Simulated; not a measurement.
# Rh6B2Tm2, PBE: a self-consistent calculation at fixed positions

Program: an electronic-structure code (development build), plane waves with its own PAW datasets. The cell matches entry 1511316 of the Crystallography Open Database, at 1.036 times its volume per atom.

## Input

Lengths are in Å, energies in eV and positions fractional. Keys for the starting density, mixing and convergence are left out.

```yaml
crystal:
  lattice:
    - [8.35572102, 0.0, 0.0]
    - [0.0, 4.17786051, 0.0]
    - [0.0, 0.0, 4.17786051]
  atoms:
    - { symbol: Rh, position: [0.0, 0.5, 0.5] }
    - { symbol: Rh, position: [0.5, 0.5, 0.5] }
    - { symbol: Rh, position: [0.25, 0.0, 0.5] }
    - { symbol: Rh, position: [0.75, 0.0, 0.5] }
    - { symbol: Rh, position: [0.25, 0.5, 0.0] }
    - { symbol: Rh, position: [0.75, 0.5, 0.0] }
    - { symbol: B, position: [0.25, 0.5, 0.5] }
    - { symbol: B, position: [0.75, 0.5, 0.5] }
    - { symbol: Tm, position: [0.0, 0.0, 0.0] }
    - { symbol: Tm, position: [0.5, 0.0, 0.0] }
kpoints:
  mp_grid: { grid: [2, 4, 4], shift: [0.5, 0.0, 0.0] }
magnetization:
  spin_polarized: true
scf:
  occupations: { method: fermi_dirac }
hamiltonian:
  pseudopotentials: { kind: paw }
  xc: pbe
basis:
  ecutwfc: 420
```

## Result

- Free energy: -64558.9472 eV per cell, -6455.8947 eV per atom (its zero depends on the PAW datasets)
- Energy extrapolated to zero smearing: -64558.6292 eV per cell
- Valence electrons: 154
- k-points at the start of the run: 16 (the crystal's symmetry wasn't imposed)
- Spin: collinear
- Total spin moment of the cell: about 3.8 μB

Electrons near each atom are the smooth valence density's integral over a sphere (radii in Å: Rh 1.40, B 1.15, Tm 1.40). The spheres may overlap, only waves up to 11 Å⁻¹ are summed, and the values aren't ionic charges. The spin moments are the program's own, from other spheres that don't overlap.

| Atom | Electrons | Spin moment, μB |
|---|---|---|
| Rh 1 | 16.45 | 0.07 |
| Rh 2 | 16.45 | 0.07 |
| Rh 3 | 16.46 | 0.06 |
| Rh 4 | 16.46 | 0.06 |
| Rh 5 | 16.46 | 0.06 |
| Rh 6 | 16.46 | 0.06 |
| B 7 | 3.51 | 0.00 |
| B 8 | 3.51 | 0.00 |
| Tm 9 | 20.95 | 1.67 |
| Tm 10 | 20.95 | 1.67 |

Long-wave Fourier components of the smooth valence density, as its integral over the cell times exp(-iG·r), in electrons:

| h k l | d, Å | Re | Im |
|---|---|---|---|
| 0 0 1 | 4.178 | 6.35 | 0.00 |
| 0 1 0 | 4.178 | 6.35 | 0.00 |
| 2 0 0 | 4.178 | 6.36 | 0.00 |
| 0 1 1 | 2.954 | 12.5 | 0.00 |
| 0 1 -1 | 2.954 | 12.5 | 0.00 |
| 2 0 1 | 2.954 | 12.5 | 0.00 |
| 2 0 -1 | 2.954 | 12.5 | 0.00 |
| 2 1 0 | 2.954 | 12.5 | 0.00 |
| 2 -1 0 | 2.954 | 12.5 | 0.00 |
| 2 1 1 | 2.412 | 76.8 | 0.00 |
| 2 1 -1 | 2.412 | 76.8 | 0.00 |
| 2 -1 1 | 2.412 | 76.8 | 0.00 |
| 2 -1 -1 | 2.412 | 76.8 | 0.00 |
| 0 0 2 | 2.089 | 67.7 | 0.00 |

This state isn't known to be the ground state. An open f shell has many self-consistent states, and a run often ends in a higher one.
